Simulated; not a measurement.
# Ba8F15, r2SCAN: a self-consistent calculation at fixed positions

Program: an electronic-structure code (development build), plane waves with its own PAW datasets. The cell is a crystal's, with a point defect. It was generated, and needn't be a real material.

## Input

Lengths are in Å, energies in eV and positions fractional. Keys for the starting density, mixing and convergence are left out.

```yaml
crystal:
  lattice:
    - [0.0, 6.24440597, 6.24440597]
    - [6.24440597, 0.0, 6.24440597]
    - [6.24440597, 6.24440597, 0.0]
  atoms:
    - { symbol: Ba, position: [0.001360255, 0.001360255, 0.001360255], spin: 0.48 }
    - { symbol: Ba, position: [0.001360255, 0.001360255, 0.495919235], spin: 0.48 }
    - { symbol: Ba, position: [0.001360255, 0.495919235, 0.001360255], spin: 0.48 }
    - { symbol: Ba, position: [0.0, 0.5, 0.5] }
    - { symbol: Ba, position: [0.495919235, 0.001360255, 0.001360255], spin: 0.48 }
    - { symbol: Ba, position: [0.5, 0.0, 0.5] }
    - { symbol: Ba, position: [0.5, 0.5, 0.0] }
    - { symbol: Ba, position: [0.5, 0.5, 0.5] }
    - { symbol: F, position: [0.125, 0.125, 0.125] }
    - { symbol: F, position: [0.125, 0.125, 0.625] }
    - { symbol: F, position: [0.125, 0.625, 0.125] }
    - { symbol: F, position: [0.125, 0.625, 0.625] }
    - { symbol: F, position: [0.625, 0.125, 0.125] }
    - { symbol: F, position: [0.625, 0.125, 0.625] }
    - { symbol: F, position: [0.625, 0.625, 0.125] }
    - { symbol: F, position: [0.625, 0.625, 0.625] }
    - { symbol: F, position: [0.375, 0.375, 0.375] }
    - { symbol: F, position: [0.375, 0.375, 0.875] }
    - { symbol: F, position: [0.375, 0.875, 0.375] }
    - { symbol: F, position: [0.375, 0.875, 0.875] }
    - { symbol: F, position: [0.875, 0.375, 0.375] }
    - { symbol: F, position: [0.875, 0.375, 0.875] }
    - { symbol: F, position: [0.875, 0.875, 0.375] }
kpoints:
  mp_grid: { grid: [3, 3, 3], shift: [0.0, 0.0, 0.0] }
magnetization:
  spin_polarized: true
scf:
  occupations: { method: fermi_dirac, width: 0.0338 }
  lower_state_search: "off"
hamiltonian:
  pseudopotentials: { kind: paw }
  xc: r2scan
basis:
  ecutwfc: 500
```

## Result

- Free energy: -59912.1599 eV per cell, -2604.8765 eV per atom (its zero depends on the PAW datasets)
- Valence electrons: 185
- Spin: collinear
- Total spin moment of the cell: about 1.0 μB

Electrons near each atom are the smooth valence density's integral over a sphere (radii in Å: Ba 1.40, F 0.96). The spheres may overlap, only waves up to 11 Å⁻¹ are summed, and the values aren't ionic charges. The spin moments are the program's own, from other spheres that don't overlap.

| Atom | Electrons | Spin moment, μB |
|---|---|---|
| Ba 1 | 7.33 | 0.03 |
| Ba 2 | 7.33 | 0.03 |
| Ba 3 | 7.33 | 0.03 |
| Ba 4 | 7.33 | 0.00 |
| Ba 5 | 7.33 | 0.03 |
| Ba 6 | 7.33 | 0.00 |
| Ba 7 | 7.33 | 0.00 |
| Ba 8 | 7.33 | 0.00 |
| F 9 | 6.73 | 0.02 |
| F 10 | 6.73 | 0.01 |
| F 11 | 6.73 | 0.01 |
| F 12 | 6.73 | 0.01 |
| F 13 | 6.73 | 0.01 |
| F 14 | 6.73 | 0.01 |
| F 15 | 6.73 | 0.01 |
| F 16 | 6.73 | 0.00 |
| F 17 | 6.73 | 0.00 |
| F 18 | 6.73 | 0.00 |
| F 19 | 6.73 | 0.00 |
| F 20 | 6.73 | 0.00 |
| F 21 | 6.73 | 0.00 |
| F 22 | 6.73 | 0.00 |
| F 23 | 6.73 | 0.00 |

Long-wave Fourier components of the smooth valence density, as its integral over the cell times exp(-iG·r), in electrons:

| h k l | d, Å | Re | Im |
|---|---|---|---|
| 1 1 1 | 7.210 | 4.76 | -5.14 |
| 0 0 1 | 7.210 | -4.76 | -5.14 |
| 0 1 0 | 7.210 | -4.76 | -5.14 |
| 1 0 0 | 7.210 | -4.76 | -5.14 |
| 0 1 1 | 6.244 | 0.00 | -7.12 |
| 1 0 1 | 6.244 | 0.00 | -7.12 |
| 1 1 0 | 6.244 | 0.00 | -7.12 |
| 1 1 2 | 4.415 | 6.26 | 0.00 |
| 1 -1 0 | 4.415 | -6.26 | 0.00 |
| 0 1 -1 | 4.415 | -6.26 | 0.00 |
| 1 0 -1 | 4.415 | -6.26 | 0.00 |
| 1 2 1 | 4.415 | 6.26 | 0.00 |
| 2 1 1 | 4.415 | 6.26 | 0.00 |
| 0 2 1 | 3.765 | 4.23 | -4.35 |

This state isn't known to be the ground state.
